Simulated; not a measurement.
# CsCd4As3, r2SCAN: a self-consistent calculation at fixed positions

Program: an electronic-structure code (development build), plane waves with its own PAW datasets. The cell is strained, with displaced atoms. It was generated, and needn't be a real material.

## Input

Lengths are in Å, energies in eV and positions fractional. Keys for the starting density, mixing and convergence are left out.

```yaml
crystal:
  lattice:
    - [4.431067, 0.011822, 0.008195]
    - [0.011822, 4.409186, 0.011693]
    - [0.01965, 0.028036, 10.60682]
  atoms:
    - { symbol: Cs, position: [0.008165, 0.994667, 0.49848] }
    - { symbol: Cd, position: [0.996457, 0.495012, 0.163423] }
    - { symbol: Cd, position: [0.509719, 0.002537, 0.164069] }
    - { symbol: Cd, position: [0.985647, 0.490248, 0.833699] }
    - { symbol: Cd, position: [0.496787, 0.995815, 0.839196] }
    - { symbol: As, position: [0.489431, 0.498355, 0.300088] }
    - { symbol: As, position: [0.498099, 0.520414, 0.700416] }
    - { symbol: As, position: [0.000629, 0.005952, 0.99951] }
kpoints:
  mp_grid: { grid: [4, 4, 2], shift: [0.5, 0.5, 0.5] }
magnetization:
  spin_polarized: false
scf:
  occupations: { method: fermi_dirac }
  lower_state_search: "off"
hamiltonian:
  pseudopotentials: { kind: paw }
  xc: r2scan
basis:
  ecutwfc: 500
```

## Result

- Free energy: -53355.1964 eV per cell, -6669.3996 eV per atom (its zero depends on the PAW datasets)
- Energy extrapolated to zero smearing: -53355.1964 eV per cell
- Valence electrons: 134
- k-points at the start of the run: 16
- Spin: not polarised

Electrons near each atom are the smooth valence density's integral over a sphere (radii in Å: Cs 1.40, Cd 1.40, As 1.40). The spheres may overlap, only waves up to 11 Å⁻¹ are summed, and the values aren't ionic charges.

| Atom | Electrons |
|---|---|
| Cs 1 | 6.69 |
| Cd 2 | 18.80 |
| Cd 3 | 18.80 |
| Cd 4 | 18.81 |
| Cd 5 | 18.80 |
| As 6 | 14.16 |
| As 7 | 14.16 |
| As 8 | 14.19 |

Long-wave Fourier components of the smooth valence density, as its integral over the cell times exp(-iG·r), in electrons:

| h k l | d, Å | Re | Im |
|---|---|---|---|
| 0 0 1 | 10.607 | 37.2 | -0.05 |
| 0 0 2 | 5.303 | -34.4 | 0.28 |
| 1 0 0 | 4.431 | -7.32 | 1.22 |
| 0 1 0 | 4.409 | -7.18 | -0.18 |
| 1 0 1 | 4.094 | 13.7 | 1.91 |
| 1 0 -1 | 4.083 | 14.6 | 1.52 |
| 0 1 1 | 4.079 | 13.2 | -1.92 |
| 0 1 -1 | 4.064 | 16.7 | -1.47 |
| 0 0 3 | 3.536 | -33.9 | 0.01 |
| 1 0 2 | 3.406 | 32.2 | -1.13 |
| 0 1 2 | 3.399 | 33.7 | -0.17 |
| 1 0 -2 | 3.394 | 31.0 | -0.13 |
| 0 1 -2 | 3.382 | 32.2 | -1.30 |
| 1 1 0 | 3.134 | -20.8 | -3.31 |

This state isn't known to be the ground state.
